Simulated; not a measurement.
# S2, r2SCAN: a self-consistent calculation at fixed positions

Program: an electronic-structure code (development build), plane waves with its own PAW datasets. The system is an isolated atom, molecule or cluster in a periodic box.

## Input

Lengths are in Å, energies in eV and positions fractional. Keys for the starting density, mixing and convergence are left out.

```yaml
crystal:
  lattice:
    - [13.164045, 0.0, 0.0]
    - [0.0, 11.395926, 0.0]
    - [0.0, 0.0, 11.555886]
  atoms:
    - { symbol: S, position: [0.639127, 0.214286, 0.766212] }
    - { symbol: S, position: [0.489099, 0.255497, 0.686336] }
kpoints:
  mp_grid: { grid: [1, 1, 1], shift: [0.0, 0.0, 0.0] }
magnetization:
  spin_polarized: false
scf:
  occupations: { method: cold, width: 0.1007 }
  lower_state_search: "off"
hamiltonian:
  pseudopotentials: { kind: paw }
  xc: r2scan
basis:
  ecutwfc: 500
```

## Result

- Free energy: -1808.6593 eV per cell, -904.3297 eV per atom (its zero depends on the PAW datasets)
- Energy extrapolated to zero smearing: -1808.6373 eV per cell
- Valence electrons: 12
- k-points at the start of the run: 1
- Spin: not polarised

Electrons near each atom are the smooth valence density's integral over a sphere (radii in Å: S 1.32). The spheres may overlap, only waves up to 11 Å⁻¹ are summed, and the values aren't ionic charges.

| Atom | Electrons |
|---|---|
| S 1 | 4.92 |
| S 2 | 4.92 |

Long-wave Fourier components of the smooth valence density, as its integral over the cell times exp(-iG·r), in electrons:

| h k l | d, Å | Re | Im |
|---|---|---|---|
| 1 0 0 | 13.164 | -9.42 | 4.01 |
| 0 0 1 | 11.556 | -1.62 | 10.8 |
| 0 1 0 | 11.396 | 1.06 | -11.1 |
| 1 0 1 | 8.684 | -2.05 | -7.90 |
| 1 0 -1 | 8.684 | 5.50 | 8.93 |
| 1 1 0 | 8.616 | 3.07 | 9.65 |
| 1 -1 0 | 8.616 | -4.26 | -7.84 |
| 0 1 1 | 8.114 | 10.2 | 2.54 |
| 0 1 -1 | 8.114 | -9.83 | 0.53 |
| 1 1 1 | 6.907 | -8.32 | 1.33 |
| 1 1 -1 | 6.907 | 9.01 | -4.43 |
| 1 -1 1 | 6.907 | 6.35 | -2.31 |
| 1 -1 -1 | 6.907 | -7.58 | 5.72 |
| 2 0 0 | 6.582 | 4.12 | -4.30 |

This state isn't known to be the ground state.
